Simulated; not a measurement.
# Ta2O5, r2SCAN: a self-consistent calculation at fixed positions

Program: an electronic-structure code (development build), plane waves with its own PAW datasets. The cell is strained, with displaced atoms. It was generated, and needn't be a real material.

## Input

Lengths are in Å, energies in eV and positions fractional. Keys for the starting density, mixing and convergence are left out.

```yaml
crystal:
  lattice:
    - [2.58775997, 2.31309708, -0.03036855]
    - [2.57402091, -2.29781983, 0.03849683]
    - [1.79738062, 0.08683551, -5.53550267]
  atoms:
    - { symbol: Ta, position: [0.21023777, 0.21711198, 0.7579353] }
    - { symbol: Ta, position: [0.77023204, 0.77183908, 0.27079765] }
    - { symbol: O, position: [0.36780403, 0.03618211, 0.05022276] }
    - { symbol: O, position: [0.97565967, 0.64496135, 0.94852797] }
    - { symbol: O, position: [0.75616634, 0.41868818, 0.70156941] }
    - { symbol: O, position: [0.59324934, 0.23623993, 0.32192391] }
    - { symbol: O, position: [0.19123681, 0.79397865, 0.48826937] }
kpoints:
  mp_grid: { grid: [5, 5, 3], shift: [0.0, 0.5, 0.0] }
magnetization:
  spin_polarized: false
scf:
  occupations: { method: cold, width: 0.0167 }
  lower_state_search: "off"
hamiltonian:
  pseudopotentials: { kind: paw }
  xc: r2scan
total_charge: -1
basis:
  ecutwfc: 500
```

## Result

- Free energy: -22716.5996 eV per cell, -3245.2285 eV per atom (its zero depends on the PAW datasets)
- Energy extrapolated to zero smearing: -22716.5996 eV per cell
- Valence electrons: 57
- k-points at the start of the run: 38
- Spin: not polarised

Electrons near each atom are the smooth valence density's integral over a sphere (radii in Å: Ta 1.40, O 0.95). The spheres may overlap, only waves up to 11 Å⁻¹ are summed, and the values aren't ionic charges.

| Atom | Electrons |
|---|---|
| Ta 1 | 12.51 |
| Ta 2 | 12.52 |
| O 3 | 5.94 |
| O 4 | 5.96 |
| O 5 | 6.08 |
| O 6 | 6.13 |
| O 7 | 5.89 |

Long-wave Fourier components of the smooth valence density, as its integral over the cell times exp(-iG·r), in electrons:

| h k l | d, Å | Re | Im |
|---|---|---|---|
| 0 0 1 | 5.537 | 0.21 | 0.00 |
| 0 1 0 | 3.367 | 1.78 | 0.21 |
| 1 0 0 | 3.355 | 2.15 | 0.37 |
| 1 0 1 | 3.219 | 11.2 | 4.89 |
| 0 1 1 | 3.154 | 11.6 | -6.72 |
| 0 0 2 | 2.768 | -6.50 | 3.75 |
| 0 1 -1 | 2.662 | -7.03 | 5.32 |
| 1 0 -1 | 2.614 | -6.31 | -7.71 |
| 1 1 1 | 2.555 | -2.22 | -0.57 |
| 1 1 0 | 2.456 | -7.75 | -0.12 |
| 1 0 2 | 2.429 | 0.55 | -8.32 |
| 0 1 2 | 2.369 | 1.27 | 8.34 |
| 1 -1 0 | 2.305 | -1.56 | -14.4 |
| 1 1 2 | 2.204 | -2.47 | 1.73 |

This state isn't known to be the ground state.
